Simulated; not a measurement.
# Bi4Ni4O12, PBE +U: a self-consistent calculation at fixed positions

Program: an electronic-structure code (development build), plane waves with its own PAW datasets. The cell is a known structure type with other elements put in, at an estimated volume. It was generated, and needn't be a real material.

## Input

Lengths are in Å, energies in eV and positions fractional. Keys for the starting density, mixing and convergence are left out.

```yaml
crystal:
  lattice:
    - [2.80913075, 1.62184938, 4.65021542]
    - [-2.80913075, 4.86555825, 0.0]
    - [8.42739225, -1.62184938, -4.65021542]
  atoms:
    - { symbol: Bi, position: [0.0, 0.0, 0.0] }
    - { symbol: Bi, position: [0.5, 0.0, 0.5] }
    - { symbol: Bi, position: [0.0, 0.5, 0.5] }
    - { symbol: Bi, position: [0.5, 0.5, 0.0] }
    - { symbol: Ni, position: [0.441, 0.7795, 0.7795] }
    - { symbol: Ni, position: [0.941, 0.7795, 0.2795] }
    - { symbol: Ni, position: [0.441, 0.2795, 0.2795] }
    - { symbol: Ni, position: [0.941, 0.2795, 0.7795] }
    - { symbol: O, position: [0.1261, 0.067, 0.2713] }
    - { symbol: O, position: [0.6261, 0.067, 0.7713] }
    - { symbol: O, position: [0.3939, 0.4756, 0.5391] }
    - { symbol: O, position: [0.8939, 0.4756, 0.0391] }
    - { symbol: O, position: [0.1896, 0.6026, 0.3348] }
    - { symbol: O, position: [0.6896, 0.6026, 0.8348] }
    - { symbol: O, position: [0.3939, 0.1026, 0.0391] }
    - { symbol: O, position: [0.8939, 0.1026, 0.5391] }
    - { symbol: O, position: [0.1896, 0.567, 0.8348] }
    - { symbol: O, position: [0.6896, 0.567, 0.3348] }
    - { symbol: O, position: [0.1261, 0.9756, 0.7713] }
    - { symbol: O, position: [0.6261, 0.9756, 0.2713] }
kpoints:
  mp_grid: { grid: [3, 4, 3], shift: [0.0, 0.0, 0.0] }
magnetization:
  spin_polarized: true
scf:
  occupations: { method: cold, width: 0.1283 }
hamiltonian:
  pseudopotentials: { kind: paw }
  xc: pbe
  hubbard:
    projectors: all-electron-ortho-atomic
    sites: [{ species: Ni, l: d, u_eff: 6.38 }]
basis:
  ecutwfc: 420
```

## Result

- Free energy: -79734.3514 eV per cell, -3986.7176 eV per atom (its zero depends on the PAW datasets)
- Energy extrapolated to zero smearing: -79734.3600 eV per cell
- Valence electrons: 204
- k-points at the start of the run: 19
- Spin: collinear

Electrons near each atom are the smooth valence density's integral over a sphere (radii in Å: Bi 1.40, Ni 1.38, O 0.95). The spheres may overlap, only waves up to 11 Å⁻¹ are summed, and the values aren't ionic charges. The spin moments are the program's own, from other spheres that don't overlap.

| Atom | Electrons | Spin moment, μB |
|---|---|---|
| Bi 1 | 12.63 | -0.01 |
| Bi 2 | 12.63 | -0.01 |
| Bi 3 | 12.63 | -0.01 |
| Bi 4 | 12.63 | -0.01 |
| Ni 5 | 17.75 | 1.50 |
| Ni 6 | 17.75 | 1.50 |
| Ni 7 | 17.75 | 1.50 |
| Ni 8 | 17.75 | 1.50 |
| O 9 | 5.60 | -0.18 |
| O 10 | 5.60 | -0.18 |
| O 11 | 5.60 | -0.18 |
| O 12 | 5.60 | -0.18 |
| O 13 | 5.60 | -0.18 |
| O 14 | 5.60 | -0.18 |
| O 15 | 5.60 | -0.18 |
| O 16 | 5.60 | -0.18 |
| O 17 | 5.60 | -0.18 |
| O 18 | 5.60 | -0.18 |
| O 19 | 5.60 | -0.18 |
| O 20 | 5.60 | -0.18 |

Long-wave Fourier components of the smooth valence density, as the integral over the cell of the density times exp(-iG·r), in electrons:

| h k l | d, Å | Re | Im |
|---|---|---|---|
| 0 0 2 | 3.991 | -27.5 | 35.2 |
| 1 1 -1 | 3.991 | -27.5 | -35.2 |
| 1 -1 1 | 3.991 | -27.5 | -35.2 |
| 1 1 -3 | 2.835 | 59.3 | 23.1 |
| 1 -1 -1 | 2.835 | 59.3 | 23.1 |
| 2 0 0 | 2.835 | 59.3 | 23.1 |
| 0 2 -2 | 2.809 | 62.0 | 0.00 |
| 1 1 1 | 2.809 | 62.0 | 0.00 |
| 1 -1 3 | 2.809 | 62.0 | 0.00 |
| 0 1 2 | 2.405 | -17.6 | -13.5 |
| 0 1 -4 | 2.405 | 17.6 | -13.5 |
| 1 2 -3 | 2.405 | -17.6 | 13.5 |
| 1 -2 1 | 2.405 | 17.6 | -13.5 |
| 2 1 0 | 2.405 | 17.6 | -13.5 |

This state isn't known to be the ground state.
